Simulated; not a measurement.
# Sc2Si4, a composed functional: a self-consistent calculation at fixed positions

Program: an electronic-structure code (development build), plane waves with its own PAW datasets. The cell is strained, with displaced atoms. It was generated, and needn't be a real material.

## Input

Lengths are in Å, energies in eV and positions fractional. Keys for the starting density, mixing and convergence are left out.

```yaml
crystal:
  lattice:
    - [5.578028, 3.22794, 0.009937]
    - [-1.861376, 3.231462, 0.006905]
    - [0.001603, 0.009356, 3.960374]
  atoms:
    - { symbol: Sc, position: [0.98062, 0.029431, 0.012305] }
    - { symbol: Sc, position: [0.549473, 0.514623, 0.978426] }
    - { symbol: Si, position: [0.167681, 0.478988, 0.502951] }
    - { symbol: Si, position: [0.687206, 0.017693, 0.493984] }
    - { symbol: Si, position: [0.359731, 0.933272, 0.488098] }
    - { symbol: Si, position: [0.865946, 0.481277, 0.499638] }
kpoints:
  mp_grid: { grid: [3, 5, 5], shift: [0.5, 0.5, 0.0] }
magnetization:
  spin_polarized: false
scf:
  occupations: { method: fermi_dirac }
  lower_state_search: "off"
hamiltonian:
  pseudopotentials: { kind: paw }
  xc:
    exchange: { pbe: { weight: 1.0, kappa: 0.635, mu: 0.2121 } }
    correlation: pbesol
basis:
  ecutwfc: 420
```

## Result

- Free energy: -6812.2003 eV per cell, -1135.3667 eV per atom (its zero depends on the PAW datasets)
- Energy extrapolated to zero smearing: -6812.1385 eV per cell
- Valence electrons: 38
- k-points at the start of the run: 38
- Spin: not polarised

Electrons near each atom are the smooth valence density's integral over a sphere (radii in Å: Sc 1.40, Si 1.40). The spheres may overlap, only waves up to 11 Å⁻¹ are summed, and the values aren't ionic charges.

| Atom | Electrons |
|---|---|
| Sc 1 | 9.74 |
| Sc 2 | 9.68 |
| Si 3 | 4.15 |
| Si 4 | 4.18 |
| Si 5 | 3.96 |
| Si 6 | 4.39 |

Long-wave Fourier components of the smooth valence density, as its integral over the cell times exp(-iG·r), in electrons:

| h k l | d, Å | Re | Im |
|---|---|---|---|
| 1 0 0 | 6.445 | 0.84 | 4.22 |
| 0 0 1 | 3.960 | 7.48 | 0.26 |
| 0 1 0 | 3.729 | -0.24 | -0.62 |
| 1 0 1 | 3.379 | -0.15 | 1.57 |
| 1 0 -1 | 3.370 | 0.31 | 4.28 |
| 1 1 0 | 3.231 | 10.6 | -3.18 |
| 1 -1 0 | 3.225 | 9.48 | 1.62 |
| 2 0 0 | 3.222 | 9.96 | -1.72 |
| 0 1 1 | 2.720 | -0.06 | -1.92 |
| 0 1 -1 | 2.710 | 0.22 | 0.78 |
| 1 1 1 | 2.509 | 11.4 | -2.15 |
| 2 0 1 | 2.503 | 10.8 | -1.81 |
| 1 -1 -1 | 2.503 | 11.5 | -0.32 |
| 1 -1 1 | 2.499 | 12.0 | 0.39 |

This state isn't known to be the ground state.
